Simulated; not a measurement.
# AuN6Sm3, a composed functional: a self-consistent calculation at fixed positions

Program: an electronic-structure code (development build), plane waves with its own PAW datasets. The cell is a known structure type with other elements put in, at an estimated volume. It was generated, and needn't be a real material.

## Input

Lengths are in Å, energies in eV and positions fractional. Keys for the starting density, mixing and convergence are left out.

```yaml
crystal:
  lattice:
    - [3.749515, 0.0, 0.0]
    - [-0.081264, 5.66423, 0.0]
    - [-1.598634, -0.138695, 6.932458]
  atoms:
    - { symbol: Au, position: [0.0, 0.0, 0.0] }
    - { symbol: "N", position: [0.13, 0.797, 0.793] }
    - { symbol: "N", position: [0.87, 0.203, 0.207] }
    - { symbol: "N", position: [0.162, 0.303, 0.885] }
    - { symbol: "N", position: [0.838, 0.697, 0.115] }
    - { symbol: Sm, position: [0.0, 0.0, 0.5] }
    - { symbol: Sm, position: [0.3886, 0.4763, 0.2362] }
    - { symbol: Sm, position: [0.6114, 0.5237, 0.7638] }
    - { symbol: "N", position: [0.484, 0.741, 0.478] }
    - { symbol: "N", position: [0.516, 0.259, 0.522] }
kpoints:
  mp_grid: { grid: [5, 3, 3], shift: [0.5, 0.5, 0.0] }
magnetization:
  spin_polarized: false
scf:
  occupations: { method: fermi_dirac }
  lower_state_search: "off"
hamiltonian:
  pseudopotentials: { kind: paw }
  xc: { exchange: slater, correlation: pbe }
basis:
  ecutwfc: 420
```

## Result

- Free energy: -38900.7546 eV per cell, -3890.0755 eV per atom (its zero depends on the PAW datasets)
- Energy extrapolated to zero smearing: -38899.9640 eV per cell
- Valence electrons: 97
- k-points at the start of the run: 23
- Spin: not polarised

Electrons near each atom are the smooth valence density's integral over a sphere (radii in Å: Au 1.40, N 1.02, Sm 1.40). The spheres may overlap, only waves up to 11 Å⁻¹ are summed, and the values aren't ionic charges.

| Atom | Electrons |
|---|---|
| Au 1 | 18.25 |
| N 2 | 4.65 |
| N 3 | 4.65 |
| N 4 | 4.58 |
| N 5 | 4.58 |
| Sm 6 | 13.82 |
| Sm 7 | 13.86 |
| Sm 8 | 13.86 |
| N 9 | 4.63 |
| N 10 | 4.63 |

Long-wave Fourier components of the smooth valence density, as its integral over the cell times exp(-iG·r), in electrons:

| h k l | d, Å | Re | Im |
|---|---|---|---|
| 0 0 1 | 6.933 | 5.84 | 0.00 |
| 0 1 0 | 5.663 | 2.70 | 0.00 |
| 0 1 -1 | 4.429 | 5.10 | 0.00 |
| 0 1 1 | 4.343 | -4.37 | 0.00 |
| 1 0 0 | 3.653 | 9.37 | 0.00 |
| 1 0 -1 | 3.581 | 17.1 | 0.00 |
| 0 0 2 | 3.466 | 5.13 | 0.00 |
| 1 -1 0 | 3.096 | 36.3 | 0.00 |
| 1 1 0 | 3.044 | 32.3 | 0.00 |
| 1 -1 -1 | 3.037 | -5.45 | 0.00 |
| 1 1 -1 | 3.016 | -10.5 | 0.00 |
| 0 1 -2 | 2.983 | 33.6 | 0.00 |
| 1 0 1 | 2.968 | 9.43 | 0.00 |
| 0 1 2 | 2.930 | 34.5 | 0.00 |

This state isn't known to be the ground state.
